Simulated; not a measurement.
# Sr2Bi2, PBE: a self-consistent calculation at fixed positions

Program: an electronic-structure code (development build), plane waves with its own PAW datasets. The cell is a known structure type with other elements put in, then strained and with its atoms displaced. It was generated, and needn't be a real material.

## Input

Lengths are in Å, energies in eV and positions fractional. Keys for the starting density, mixing and convergence are left out.

```yaml
crystal:
  lattice:
    - [2.363815, 4.089478, 0.005965]
    - [-2.345402, 4.078847, 0.005477]
    - [0.000747, 0.010116, 7.20779]
  atoms:
    - { symbol: Sr, position: [0.012054, 0.971749, 0.013139] }
    - { symbol: Sr, position: [0.97123, 0.037395, 0.505082] }
    - { symbol: Bi, position: [0.345836, 0.344472, 0.241561] }
    - { symbol: Bi, position: [0.641473, 0.698146, 0.777993] }
kpoints:
  mp_grid: { grid: [5, 5, 3], shift: [0.0, 0.0, 0.5] }
magnetization:
  spin_polarized: false
scf:
  occupations: { method: fermi_dirac, width: 0.0852 }
  lower_state_search: "off"
hamiltonian:
  pseudopotentials: { kind: paw }
  xc: pbe
basis:
  ecutwfc: 420
```

## Result

- Free energy: -31882.8359 eV per cell, -7970.7090 eV per atom (its zero depends on the PAW datasets)
- Energy extrapolated to zero smearing: -31882.7617 eV per cell
- Valence electrons: 50
- k-points at the start of the run: 38
- Spin: not polarised

Electrons near each atom are the smooth valence density's integral over a sphere (radii in Å: Sr 1.40, Bi 1.40). The spheres may overlap, only waves up to 11 Å⁻¹ are summed, and the values aren't ionic charges.

| Atom | Electrons |
|---|---|
| Sr 1 | 8.18 |
| Sr 2 | 8.08 |
| Bi 3 | 13.01 |
| Bi 4 | 12.98 |

Long-wave Fourier components of the smooth valence density, as its integral over the cell times exp(-iG·r), in electrons:

| h k l | d, Å | Re | Im |
|---|---|---|---|
| 0 0 1 | 7.208 | 3.05 | -0.62 |
| 1 0 0 | 4.088 | -0.16 | 0.14 |
| 1 1 0 | 4.084 | 3.01 | 1.20 |
| 0 1 0 | 4.072 | 2.99 | 0.90 |
| 0 0 2 | 3.604 | -7.24 | 0.98 |
| 1 0 1 | 3.558 | -16.1 | -1.34 |
| 1 1 1 | 3.558 | 15.4 | -1.82 |
| 1 0 -1 | 3.553 | 13.6 | 0.23 |
| 1 1 -1 | 3.549 | -17.5 | 1.70 |
| 0 1 1 | 3.547 | -17.0 | 5.37 |
| 0 1 -1 | 3.543 | 15.5 | 1.40 |
| 1 1 2 | 2.706 | 16.8 | -2.70 |
| 1 0 2 | 2.705 | 13.5 | -0.98 |
| 1 0 -2 | 2.701 | 18.5 | 3.09 |

This state isn't known to be the ground state.
